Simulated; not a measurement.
# KBr, PBE: a self-consistent calculation at fixed positions

Program: an electronic-structure code (development build), plane waves with its own PAW datasets. The cell is a known structure type with other elements put in, then strained and with its atoms displaced. It was generated, and needn't be a real material.

## Input

Lengths are in Å, energies in eV and positions fractional. Keys for the starting density, mixing and convergence are left out.

```yaml
crystal:
  lattice:
    - [0.040724, 3.141439, 3.245263]
    - [3.211332, 0.003368, 3.282619]
    - [3.210995, 3.178459, 0.003704]
  atoms:
    - { symbol: K, position: [0.944206, 0.001373, 0.987799] }
    - { symbol: Br, position: [0.525534, 0.517018, 0.499482] }
kpoints:
  mp_grid: { grid: [5, 5, 5], shift: [0.0, 0.0, 0.0] }
magnetization:
  spin_polarized: false
scf:
  occupations: { method: fermi_dirac }
  lower_state_search: "off"
hamiltonian:
  pseudopotentials: { kind: paw }
  xc: pbe
basis:
  ecutwfc: 420
```

## Result

- Free energy: -4324.2551 eV per cell, -2162.1276 eV per atom (its zero depends on the PAW datasets)
- Energy extrapolated to zero smearing: -4324.2551 eV per cell
- Valence electrons: 16
- k-points at the start of the run: 63
- Spin: not polarised

Electrons near each atom are the smooth valence density's integral over a sphere (radii in Å: K 1.40, Br 1.40). The spheres may overlap, only waves up to 11 Å⁻¹ are summed, and the values aren't ionic charges.

| Atom | Electrons |
|---|---|
| K 1 | 7.88 |
| Br 2 | 6.15 |

Long-wave Fourier components of the smooth valence density, as its integral over the cell times exp(-iG·r), in electrons:

| h k l | d, Å | Re | Im |
|---|---|---|---|
| 1 1 1 | 3.717 | 1.55 | 3.49 |
| 0 0 1 | 3.712 | 1.90 | 0.44 |
| 0 1 0 | 3.711 | 1.94 | 0.38 |
| 1 0 0 | 3.654 | 1.64 | 2.67 |
| 1 1 0 | 3.262 | 8.38 | 0.92 |
| 0 1 1 | 3.190 | 8.57 | 0.02 |
| 1 0 1 | 3.158 | 7.98 | 1.68 |
| 1 2 1 | 2.296 | 4.71 | 0.97 |
| 0 1 -1 | 2.281 | 5.02 | -0.46 |
| 1 0 -1 | 2.266 | 4.83 | 0.77 |
| 1 1 2 | 2.259 | 4.46 | 1.37 |
| 2 1 1 | 2.257 | 3.80 | 1.97 |
| 1 -1 0 | 2.230 | 4.58 | 1.18 |
| 1 2 0 | 1.967 | 2.10 | 1.18 |

This state isn't known to be the ground state.
